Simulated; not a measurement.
# Ta2Rh2, PBEsol: a self-consistent calculation at fixed positions

Program: an electronic-structure code (development build), plane waves with its own PAW datasets. The cell is a known structure type with other elements put in, at an estimated volume. It was generated, and needn't be a real material.

## Input

Lengths are in Å, energies in eV and positions fractional. Keys for the starting density, mixing and convergence are left out.

```yaml
crystal:
  lattice:
    - [4.0404659, 0.0, 0.0]
    - [0.0, 4.0404659, 0.0]
    - [0.0, 0.0, 3.66006578]
  atoms:
    - { symbol: Ta, position: [0.5, 0.5, 0.0] }
    - { symbol: Rh, position: [0.0, 0.5, 0.5], spin: 1, spin_axis: [1.0, 0.0, 0.0] }
    - { symbol: Rh, position: [0.5, 0.0, 0.5], spin: 1, spin_axis: [1.0, 0.0, 0.0] }
    - { symbol: Ta, position: [0.0, 0.0, 0.0] }
kpoints:
  mp_grid: { grid: [5, 5, 5], shift: [0.5, 0.5, 0.5] }
magnetization:
  noncollinear: true
  spin_orbit: false
  spin_spiral: { q: [0.5, 0.0, 0.0] }
scf:
  occupations: { method: gaussian, width: 0.0314 }
hamiltonian:
  pseudopotentials: { kind: paw }
  xc: pbesol
basis:
  ecutwfc: 420
```

## Result

- Free energy: -32292.3405 eV per cell, -8073.0851 eV per atom (its zero depends on the PAW datasets)
- Energy extrapolated to zero smearing: -32292.3398 eV per cell
- Valence electrons: 60
- k-points at the start of the run: 27
- Spin: spinor wavefunctions, with every site's spin moment under 0.01 μB

Electrons near each atom are the smooth valence density's integral over a sphere (radii in Å: Ta 1.40, Rh 1.40). The spheres may overlap, only waves up to 11 Å⁻¹ are summed, and the values aren't ionic charges.

| Atom | Electrons |
|---|---|
| Ta 1 | 11.47 |
| Rh 2 | 16.65 |
| Rh 3 | 16.65 |
| Ta 4 | 11.47 |

Long-wave Fourier components of the smooth valence density, as the integral over the cell of the density times exp(-iG·r), in electrons:

| h k l | d, Å | Re | Im |
|---|---|---|---|
| 0 0 1 | 3.660 | -8.53 | 0.00 |
| 1 1 0 | 2.857 | -8.21 | 0.00 |
| 1 -1 0 | 2.857 | -8.21 | 0.00 |
| 1 1 1 | 2.252 | 24.3 | 0.00 |
| 1 1 -1 | 2.252 | 24.3 | 0.00 |
| 1 -1 1 | 2.252 | 24.3 | 0.00 |
| 1 -1 -1 | 2.252 | 24.3 | 0.00 |
| 0 2 0 | 2.020 | 20.4 | 0.00 |
| 2 0 0 | 2.020 | 20.4 | 0.00 |
| 0 0 2 | 1.830 | 17.0 | 0.00 |
| 0 2 1 | 1.769 | -5.53 | 0.00 |
| 0 2 -1 | 1.769 | -5.53 | 0.00 |
| 2 0 1 | 1.769 | -5.52 | 0.00 |
| 2 0 -1 | 1.769 | -5.52 | 0.00 |

This state isn't known to be the ground state.
